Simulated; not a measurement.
# Nd2Ru4, PBEsol: a self-consistent calculation at fixed positions

Program: an electronic-structure code (development build), plane waves with its own PAW datasets. The cell is a known structure type with other elements put in, at an estimated volume. It was generated, and needn't be a real material.

## Input

Lengths are in Å, energies in eV and positions fractional. Keys for the starting density, mixing and convergence are left out.

```yaml
crystal:
  lattice:
    - [0.0, 3.790452, 3.790452]
    - [3.790452, 0.0, 3.790452]
    - [3.790452, 3.790452, 0.0]
  atoms:
    - { symbol: Nd, position: [0.0, 0.0, 0.0] }
    - { symbol: Nd, position: [0.25, 0.25, 0.25] }
    - { symbol: Ru, position: [0.625, 0.625, 0.625] }
    - { symbol: Ru, position: [0.125, 0.625, 0.625] }
    - { symbol: Ru, position: [0.625, 0.625, 0.125] }
    - { symbol: Ru, position: [0.625, 0.125, 0.625] }
kpoints:
  mp_grid: { grid: [4, 4, 4], shift: [0.0, 0.0, 0.0] }
magnetization:
  spin_polarized: false
scf:
  occupations: { method: gaussian, width: 0.0483 }
  lower_state_search: "off"
hamiltonian:
  pseudopotentials: { kind: paw }
  xc: pbesol
basis:
  ecutwfc: 420
```

## Result

- Free energy: -37735.5197 eV per cell, -6289.2533 eV per atom (its zero depends on the PAW datasets)
- Energy extrapolated to zero smearing: -37735.4944 eV per cell
- Valence electrons: 92
- k-points at the start of the run: 8
- Spin: not polarised

Electrons near each atom are the smooth valence density's integral over a sphere (radii in Å: Nd 1.40, Ru 1.40). The spheres may overlap, only waves up to 11 Å⁻¹ are summed, and the values aren't ionic charges.

| Atom | Electrons |
|---|---|
| Nd 1 | 11.67 |
| Nd 2 | 11.67 |
| Ru 3 | 15.21 |
| Ru 4 | 15.21 |
| Ru 5 | 15.21 |
| Ru 6 | 15.21 |

Long-wave Fourier components of the smooth valence density, as its integral over the cell times exp(-iG·r), in electrons:

| h k l | d, Å | Re | Im |
|---|---|---|---|
| 0 0 1 | 4.377 | -8.15 | 8.15 |
| 0 1 0 | 4.377 | -8.15 | 8.15 |
| 1 0 0 | 4.377 | -8.15 | 8.15 |
| 1 1 1 | 4.377 | -8.15 | -8.15 |
| 0 1 -1 | 2.680 | 11.0 | 0.00 |
| 1 0 -1 | 2.680 | 11.0 | 0.00 |
| 1 1 2 | 2.680 | 11.0 | 0.00 |
| 1 2 1 | 2.680 | 11.0 | 0.00 |
| 1 -1 0 | 2.680 | 11.0 | 0.00 |
| 2 1 1 | 2.680 | 11.0 | 0.00 |
| 0 1 2 | 2.286 | 14.2 | 14.2 |
| 0 2 1 | 2.286 | 14.2 | 14.2 |
| 1 0 2 | 2.286 | 14.2 | 14.2 |
| 1 1 -1 | 2.286 | 14.2 | -14.2 |

This state isn't known to be the ground state.
